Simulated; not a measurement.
# N2Nb4, r2SCAN: a self-consistent calculation at fixed positions

Program: an electronic-structure code (development build), plane waves with its own PAW datasets. The cell is a known structure type with other elements put in, at an estimated volume. It was generated, and needn't be a real material.

## Input

Lengths are in Å, energies in eV and positions fractional. Keys for the starting density, mixing and convergence are left out.

```yaml
crystal:
  lattice:
    - [2.907535, 0.0, 0.0]
    - [0.0, 5.035378, 0.0]
    - [0.0, 0.0, 4.645946]
  atoms:
    - { symbol: "N", position: [0.0, 0.0, 0.0] }
    - { symbol: "N", position: [0.5, 0.5, 0.5] }
    - { symbol: Nb, position: [0.0, 0.351, 0.242] }
    - { symbol: Nb, position: [0.5, 0.149, 0.742] }
    - { symbol: Nb, position: [0.0, 0.649, 0.758] }
    - { symbol: Nb, position: [0.5, 0.851, 0.258] }
kpoints:
  mp_grid: { grid: [6, 4, 4], shift: [0.0, 0.5, 0.5] }
magnetization:
  spin_polarized: false
scf:
  occupations: { method: cold, width: 0.0518 }
  lower_state_search: "off"
hamiltonian:
  pseudopotentials: { kind: paw }
  xc: r2scan
basis:
  ecutwfc: 500
```

## Result

- Free energy: -19027.8416 eV per cell, -3171.3069 eV per atom (its zero depends on the PAW datasets)
- Energy extrapolated to zero smearing: -19027.8415 eV per cell
- Valence electrons: 62
- k-points at the start of the run: 16
- Spin: not polarised

Electrons near each atom are the smooth valence density's integral over a sphere (radii in Å: N 1.02, Nb 1.40). The spheres may overlap, only waves up to 11 Å⁻¹ are summed, and the values aren't ionic charges.

| Atom | Electrons |
|---|---|
| N 1 | 5.45 |
| N 2 | 5.45 |
| Nb 3 | 12.19 |
| Nb 4 | 12.19 |
| Nb 5 | 12.19 |
| Nb 6 | 12.19 |

Long-wave Fourier components of the smooth valence density, as the integral over the cell of the density times exp(-iG·r), in electrons:

| h k l | d, Å | Re | Im |
|---|---|---|---|
| 0 1 1 | 3.415 | 6.25 | 0.00 |
| 0 1 -1 | 3.415 | 6.25 | 0.00 |
| 1 1 0 | 2.518 | -7.21 | 0.00 |
| 1 -1 0 | 2.518 | -7.21 | 0.00 |
| 0 2 0 | 2.518 | -0.69 | 0.00 |
| 1 0 1 | 2.465 | 6.71 | 0.00 |
| 1 0 -1 | 2.465 | 6.71 | 0.00 |
| 0 0 2 | 2.323 | -13.9 | 0.00 |
| 1 1 1 | 2.214 | -14.3 | 0.00 |
| 1 1 -1 | 2.214 | 14.3 | 0.00 |
| 1 -1 1 | 2.214 | 14.3 | 0.00 |
| 1 -1 -1 | 2.214 | -14.3 | 0.00 |
| 0 2 1 | 2.214 | 16.9 | 0.00 |
| 0 2 -1 | 2.214 | -16.9 | 0.00 |

This state isn't known to be the ground state.
